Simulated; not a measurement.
# CdCa, a composed functional: a self-consistent calculation at fixed positions

Program: an electronic-structure code (development build), plane waves with its own PAW datasets. The cell is a known structure type with other elements put in, at an estimated volume. It was generated, and needn't be a real material.

## Input

Lengths are in Å, energies in eV and positions fractional. Keys for the starting density, mixing and convergence are left out.

```yaml
crystal:
  lattice:
    - [3.750793, 0.0, 0.0]
    - [0.0, 3.750793, 0.0]
    - [0.0, 0.0, 3.750793]
  atoms:
    - { symbol: Cd, position: [0.0, 0.0, 0.0] }
    - { symbol: Ca, position: [0.5, 0.5, 0.5] }
kpoints:
  mp_grid: { grid: [3, 3, 3], shift: [0, 0, 0] }
magnetization:
  spin_polarized: false
scf:
  occupations: { method: fermi_dirac }
hamiltonian:
  pseudopotentials: { kind: paw }
  xc:
    exchange: hjs_pbesol
    correlation: pbesol
    exx: { coeff: 0.227, omega: 0.193 }
basis:
  ecutwfc: 420
```

## Result

The hybrid ran on the mesh above. Its free energy and density were then corrected to a 5×5×5 mesh, by adding the change that a PBEsol run showed between the two meshes.

- Free energy: -10005.9371 eV per cell, -5002.9685 eV per atom (its zero depends on the PAW datasets)
- Valence electrons: 30
- k-points at the start of the run: 4
- Spin: not polarised

Electrons near each atom are the smooth valence density's integral over a sphere (radii in Å: Cd 1.40, Ca 1.40). The spheres may overlap, only waves up to 11 Å⁻¹ are summed, and the values aren't ionic charges.

| Atom | Electrons |
|---|---|
| Cd 1 | 18.79 |
| Ca 2 | 8.41 |

Long-wave Fourier components of the smooth valence density, as its integral over the cell times exp(-iG·r), in electrons:

| h k l | d, Å | Re | Im |
|---|---|---|---|
| 0 0 1 | 3.751 | 8.80 | 0.00 |
| 0 1 0 | 3.751 | 8.80 | 0.00 |
| 1 0 0 | 3.751 | 8.80 | 0.00 |
| 0 1 1 | 2.652 | 17.2 | 0.00 |
| 0 1 -1 | 2.652 | 17.2 | 0.00 |
| 1 0 1 | 2.652 | 17.2 | 0.00 |
| 1 0 -1 | 2.652 | 17.2 | 0.00 |
| 1 1 0 | 2.652 | 17.2 | 0.00 |
| 1 -1 0 | 2.652 | 17.2 | 0.00 |
| 1 1 1 | 2.166 | 6.03 | 0.00 |
| 1 1 -1 | 2.166 | 6.03 | 0.00 |
| 1 -1 1 | 2.166 | 6.03 | 0.00 |
| 1 -1 -1 | 2.166 | 6.03 | 0.00 |
| 0 0 2 | 1.875 | 11.7 | 0.00 |

This state isn't known to be the ground state.
